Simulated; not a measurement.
# PtSe2, a composed functional: a self-consistent calculation at fixed positions

Program: an electronic-structure code (development build), plane waves with its own PAW datasets. The cell matches entry 9009117 of the Crystallography Open Database, at 1.009 times its volume per atom.

## Input

Lengths are in Å, energies in eV and positions fractional. Keys for the starting density, mixing and convergence are left out.

```yaml
crystal:
  lattice:
    - [3.735218, 0.0, 0.0]
    - [-1.867609, 3.234795, 0.0]
    - [0.0, 0.0, 5.077248]
  atoms:
    - { symbol: Pt, position: [0.0, 0.0, 0.0] }
    - { symbol: Se, position: [0.33333, 0.66667, 0.25] }
    - { symbol: Se, position: [0.66667, 0.33333, 0.75] }
kpoints:
  mp_grid: { grid: [6, 6, 4], shift: [0.0, 0.0, 0.5] }
magnetization:
  spin_polarized: false
scf:
  occupations: { method: fermi_dirac, width: 0.0146 }
  lower_state_search: "off"
hamiltonian:
  pseudopotentials: { kind: paw }
  xc: { exchange: r2scan, correlation: pbesol }
basis:
  ecutwfc: 500
```

## Result

- Free energy: -23519.7586 eV per cell, -7839.9195 eV per atom (its zero depends on the PAW datasets)
- Energy extrapolated to zero smearing: -23519.7586 eV per cell
- Valence electrons: 50
- k-points at the start of the run: 20
- Spin: not polarised

Electrons near each atom are the smooth valence density's integral over a sphere (radii in Å: Pt 1.40, Se 1.40). The spheres may overlap, only waves up to 11 Å⁻¹ are summed, and the values aren't ionic charges.

| Atom | Electrons |
|---|---|
| Pt 1 | 17.17 |
| Se 2 | 15.15 |
| Se 3 | 15.15 |

Long-wave Fourier components of the smooth valence density, as its integral over the cell times exp(-iG·r), in electrons:

| h k l | d, Å | Re | Im |
|---|---|---|---|
| 0 0 1 | 5.077 | 14.8 | 0.00 |
| 0 1 0 | 3.235 | 0.20 | 0.00 |
| 1 0 0 | 3.235 | 0.20 | 0.00 |
| 1 -1 0 | 3.235 | 0.20 | 0.00 |
| 0 1 1 | 2.728 | 27.5 | 0.00 |
| 0 1 -1 | 2.728 | -7.80 | 0.00 |
| 1 0 1 | 2.728 | -7.80 | 0.00 |
| 1 0 -1 | 2.728 | 27.5 | 0.00 |
| 1 -1 1 | 2.728 | 27.5 | 0.00 |
| 1 -1 -1 | 2.728 | -7.80 | 0.00 |
| 0 0 2 | 2.539 | -10.1 | 0.00 |
| 0 1 2 | 1.997 | 14.0 | 0.00 |
| 0 1 -2 | 1.997 | 14.1 | 0.00 |
| 1 0 2 | 1.997 | 14.1 | 0.00 |

This state isn't known to be the ground state.
